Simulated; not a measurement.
# AsLiS4Zn, a composed functional: a self-consistent calculation at fixed positions

Program: an electronic-structure code (development build), plane waves with its own PAW datasets. The cell is a known structure type with other elements put in, at an estimated volume, with no exact symmetry. It was generated, and needn't be a real material.

## Input

Lengths are in Å, energies in eV and positions fractional. Keys for the starting density, mixing and convergence are left out.

```yaml
crystal:
  lattice:
    - [0.00012657, 5.72208744, -0.00255325]
    - [5.7246842, 0.00012657, -0.00138837]
    - [2.86348374, 2.86309018, -4.44627285]
  atoms:
    - { symbol: As, position: [0.751321, 0.253492, 0.498728] }
    - { symbol: Li, position: [0.505288, 0.503684, 0.988121] }
    - { symbol: S, position: [0.417115, 0.917817, 0.732648] }
    - { symbol: S, position: [0.07513, 0.137967, 0.274196] }
    - { symbol: S, position: [0.850234, 0.342814, 0.732743] }
    - { symbol: S, position: [0.666805, 0.577975, 0.274005] }
    - { symbol: Zn, position: [0.995307, 0.999849, 0.004503] }
kpoints:
  mp_grid: { grid: [4, 4, 4], shift: [0.0, 0.0, 0.0] }
magnetization:
  spin_polarized: false
scf:
  occupations: { method: fermi_dirac }
  lower_state_search: "off"
hamiltonian:
  pseudopotentials: { kind: paw }
  xc: { exchange: { slater: 0.74, b88: 0.26 }, correlation: lyp }
basis:
  ecutwfc: 420
```

## Result

- Free energy: -11686.8296 eV per cell, -1669.5471 eV per atom (its zero depends on the PAW datasets)
- Energy extrapolated to zero smearing: -11686.8296 eV per cell
- Valence electrons: 54
- k-points at the start of the run: 36
- Spin: not polarised

Electrons near each atom are the smooth valence density's integral over a sphere (radii in Å: As 1.40, Li 1.40, S 1.32, Zn 1.40). The spheres may overlap, only waves up to 11 Å⁻¹ are summed, and the values aren't ionic charges.

| Atom | Electrons |
|---|---|
| As 1 | 15.61 |
| Li 2 | 2.95 |
| S 3 | 5.53 |
| S 4 | 5.54 |
| S 5 | 5.60 |
| S 6 | 5.70 |
| Zn 7 | 11.47 |

Long-wave Fourier components of the smooth valence density, as its integral over the cell times exp(-iG·r), in electrons:

| h k l | d, Å | Re | Im |
|---|---|---|---|
| 0 1 1 | 4.814 | 8.19 | 14.7 |
| 1 0 1 | 4.813 | 8.10 | -15.8 |
| 0 1 0 | 4.812 | 7.92 | -15.0 |
| 1 0 0 | 4.809 | 8.40 | 15.9 |
| 0 0 1 | 4.444 | -2.15 | -0.16 |
| 1 1 1 | 4.047 | -0.57 | 0.60 |
| 1 -1 0 | 4.047 | -0.75 | -0.31 |
| 1 1 2 | 2.994 | 20.4 | 9.62 |
| 1 -1 1 | 2.993 | 19.5 | -9.36 |
| 1 -1 -1 | 2.992 | 20.5 | 10.2 |
| 1 1 0 | 2.991 | 20.4 | -9.99 |
| 0 2 1 | 2.862 | 10.9 | -0.98 |
| 2 0 1 | 2.861 | 11.3 | 0.59 |
| 1 0 2 | 2.632 | 5.62 | 7.43 |

This state isn't known to be the ground state.
